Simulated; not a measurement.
# Tm3In, a composed functional: a self-consistent calculation at fixed positions

Program: an electronic-structure code (development build), plane waves with its own PAW datasets. The cell is a known structure type with other elements put in, at an estimated volume. It was generated, and needn't be a real material.

## Input

Lengths are in Å, energies in eV and positions fractional. Keys for the starting density, mixing and convergence are left out.

```yaml
crystal:
  lattice:
    - [4.676873, 0.0, 0.0]
    - [0.0, 4.676873, 0.0]
    - [0.0, 0.0, 4.676873]
  atoms:
    - { symbol: Tm, position: [0.0, 0.5, 0.5] }
    - { symbol: Tm, position: [0.5, 0.0, 0.5] }
    - { symbol: Tm, position: [0.5, 0.5, 0.0] }
    - { symbol: In, position: [0.0, 0.0, 0.0] }
kpoints:
  mp_grid: { grid: [4, 4, 4], shift: [0.0, 0.0, 0.0] }
magnetization:
  spin_polarized: false
scf:
  occupations: { method: fermi_dirac }
  lower_state_search: "off"
hamiltonian:
  pseudopotentials: { kind: paw }
  xc:
    exchange: { pbe: { weight: 1.0, kappa: 1.21, mu: 0.136 } }
    correlation: pbe
basis:
  ecutwfc: 420
```

## Result

- Free energy: -43938.1397 eV per cell, -10984.5349 eV per atom (its zero depends on the PAW datasets)
- Energy extrapolated to zero smearing: -43937.6162 eV per cell
- Valence electrons: 82
- k-points at the start of the run: 10
- Spin: not polarised

Electrons near each atom are the smooth valence density's integral over a sphere (radii in Å: Tm 1.40, In 1.40). The spheres may overlap, only waves up to 11 Å⁻¹ are summed, and the values aren't ionic charges.

| Atom | Electrons |
|---|---|
| Tm 1 | 20.94 |
| Tm 2 | 20.94 |
| Tm 3 | 20.94 |
| In 4 | 11.55 |

Long-wave Fourier components of the smooth valence density, as its integral over the cell times exp(-iG·r), in electrons:

| h k l | d, Å | Re | Im |
|---|---|---|---|
| 0 0 1 | 4.677 | -8.98 | 0.00 |
| 0 1 0 | 4.677 | -8.98 | 0.00 |
| 1 0 0 | 4.677 | -8.98 | 0.00 |
| 0 1 1 | 3.307 | -8.33 | 0.00 |
| 0 1 -1 | 3.307 | -8.33 | 0.00 |
| 1 0 1 | 3.307 | -8.33 | 0.00 |
| 1 0 -1 | 3.307 | -8.33 | 0.00 |
| 1 1 0 | 3.307 | -8.33 | 0.00 |
| 1 -1 0 | 3.307 | -8.33 | 0.00 |
| 1 1 1 | 2.700 | 51.1 | 0.00 |
| 1 1 -1 | 2.700 | 51.1 | 0.00 |
| 1 -1 1 | 2.700 | 51.1 | 0.00 |
| 1 -1 -1 | 2.700 | 51.1 | 0.00 |
| 0 0 2 | 2.338 | 45.9 | 0.00 |

This state isn't known to be the ground state.
